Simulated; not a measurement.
# TeI2Bi2, PBE: a self-consistent calculation at fixed positions

Program: an electronic-structure code (development build), plane waves with its own PAW datasets. The cell is a crystal's, with a point defect. It was generated, and needn't be a real material.

## Input

Lengths are in Å, energies in eV and positions fractional. Keys for the starting density, mixing and convergence are left out.

```yaml
crystal:
  lattice:
    - [6.717054, 3.875263, -0.000254]
    - [-2.239412, 3.875946, -0.000898]
    - [0.000506, -0.001338, 7.039383]
  atoms:
    - { symbol: Te, position: [0.84042, 0.544065, 0.402004] }
    - { symbol: I, position: [0.142372, 0.495855, 0.743449] }
    - { symbol: I, position: [0.669234, 0.01167, 0.791414] }
    - { symbol: Bi, position: [0.970174, 0.023046, 0.009285] }
    - { symbol: Bi, position: [0.519115, 0.46355, 0.051296] }
kpoints:
  mp_grid: { grid: [3, 4, 3], shift: [0.0, 0.0, 0.0] }
magnetization:
  spin_polarized: false
scf:
  occupations: { method: fermi_dirac }
  lower_state_search: "off"
hamiltonian:
  pseudopotentials: { kind: paw }
  xc: pbe
basis:
  ecutwfc: 420
```

## Result

- Free energy: -46797.0227 eV per cell, -9359.4045 eV per atom (its zero depends on the PAW datasets)
- Energy extrapolated to zero smearing: -46796.9592 eV per cell
- Valence electrons: 80
- k-points at the start of the run: 19
- Spin: not polarised

Electrons near each atom are the smooth valence density's integral over a sphere (radii in Å: Te 1.40, I 1.40, Bi 1.40). The spheres may overlap, only waves up to 11 Å⁻¹ are summed, and the values aren't ionic charges.

| Atom | Electrons |
|---|---|
| Te 1 | 13.89 |
| I 2 | 15.03 |
| I 3 | 15.08 |
| Bi 4 | 12.62 |
| Bi 5 | 12.66 |

Long-wave Fourier components of the smooth valence density, as its integral over the cell times exp(-iG·r), in electrons:

| h k l | d, Å | Re | Im |
|---|---|---|---|
| 1 0 0 | 7.755 | 9.85 | 17.8 |
| 0 0 1 | 7.039 | 16.8 | 16.6 |
| 1 0 -1 | 5.212 | -13.6 | -3.10 |
| 1 0 1 | 5.212 | -1.34 | -0.82 |
| 0 1 0 | 4.476 | -11.8 | -2.00 |
| 1 -1 0 | 3.878 | 1.24 | 8.80 |
| 2 0 0 | 3.877 | 4.86 | -10.6 |
| 1 1 0 | 3.876 | -1.87 | 14.2 |
| 0 1 -1 | 3.778 | 10.7 | -14.2 |
| 0 1 1 | 3.777 | 14.9 | 1.98 |
| 0 0 2 | 3.520 | -1.41 | 8.38 |
| 1 -1 1 | 3.397 | -7.08 | -3.90 |
| 2 0 -1 | 3.396 | -6.49 | 0.41 |
| 2 0 1 | 3.396 | 43.5 | -17.2 |

This state isn't known to be the ground state.
